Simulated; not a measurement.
# C2Pb2Pd, PBE0: a self-consistent calculation at fixed positions

Program: an electronic-structure code (development build), plane waves with its own PAW datasets. The cell is a known structure type with other elements put in, at an estimated volume. It was generated, and needn't be a real material.

## Input

Lengths are in Å, energies in eV and positions fractional. Keys for the starting density, mixing and convergence are left out.

```yaml
crystal:
  lattice:
    - [2.471398, 4.280585, 0.0]
    - [-2.471398, 4.280585, 0.0]
    - [0.0, 0.0, 4.878866]
  atoms:
    - { symbol: C, position: [0.0, 0.0, 0.3809] }
    - { symbol: C, position: [0.0, 0.0, 0.6191] }
    - { symbol: Pb, position: [0.3333, 0.3334, 0.2775] }
    - { symbol: Pb, position: [0.6667, 0.6666, 0.7225] }
    - { symbol: Pd, position: [0.0, 0.0, 0.0], spin: 1.0 }
kpoints:
  mp_grid: { grid: [3, 3, 2], shift: [0, 0, 0] }
magnetization:
  spin_polarized: true
scf:
  occupations: { method: methfessel_paxton, width: 0.0207 }
hamiltonian:
  pseudopotentials: { kind: paw }
  xc: pbe0
basis:
  ecutwfc: 420
```

## Result

The hybrid ran on the mesh above. Its free energy and density were then corrected to a 4×4×4 mesh, by adding the change that a PBE run showed between the two meshes.

- Free energy: -31286.8968 eV per cell, -6257.3794 eV per atom (its zero depends on the PAW datasets)
- Valence electrons: 54
- k-points at the start of the run: 8
- Spin: collinear
- Total spin moment of the cell: about 0.1 μB

Electrons near each atom are the smooth valence density's integral over a sphere (radii in Å: C 1.06, Pb 1.40, Pd 1.40). The spheres may overlap, only waves up to 11 Å⁻¹ are summed, and the values aren't ionic charges. The spin moments are the program's own, from other spheres that don't overlap.

| Atom | Electrons | Spin moment, μB |
|---|---|---|
| C 1 | 4.70 | 0.00 |
| C 2 | 4.70 | 0.00 |
| Pb 3 | 11.83 | 0.07 |
| Pb 4 | 11.83 | 0.07 |
| Pd 5 | 17.94 | -0.01 |

Long-wave Fourier components of the smooth valence density, as its integral over the cell times exp(-iG·r), in electrons:

| h k l | d, Å | Re | Im |
|---|---|---|---|
| 0 0 1 | 4.879 | 6.67 | 0.00 |
| 0 1 0 | 4.281 | 10.7 | 0.00 |
| 1 0 0 | 4.281 | 10.7 | 0.00 |
| 1 1 0 | 4.281 | 10.7 | 0.00 |
| 0 1 1 | 3.218 | -3.64 | 0.00 |
| 0 1 -1 | 3.218 | 23.4 | 0.00 |
| 1 0 1 | 3.218 | -3.65 | 0.00 |
| 1 0 -1 | 3.218 | 23.5 | 0.00 |
| 1 1 1 | 3.218 | 23.5 | 0.00 |
| 1 1 -1 | 3.218 | -3.65 | 0.00 |
| 1 -1 0 | 2.471 | 25.3 | 0.00 |
| 1 2 0 | 2.471 | 25.3 | 0.00 |
| 2 1 0 | 2.471 | 25.3 | 0.00 |
| 0 0 2 | 2.439 | -0.95 | 0.00 |

This state isn't known to be the ground state.
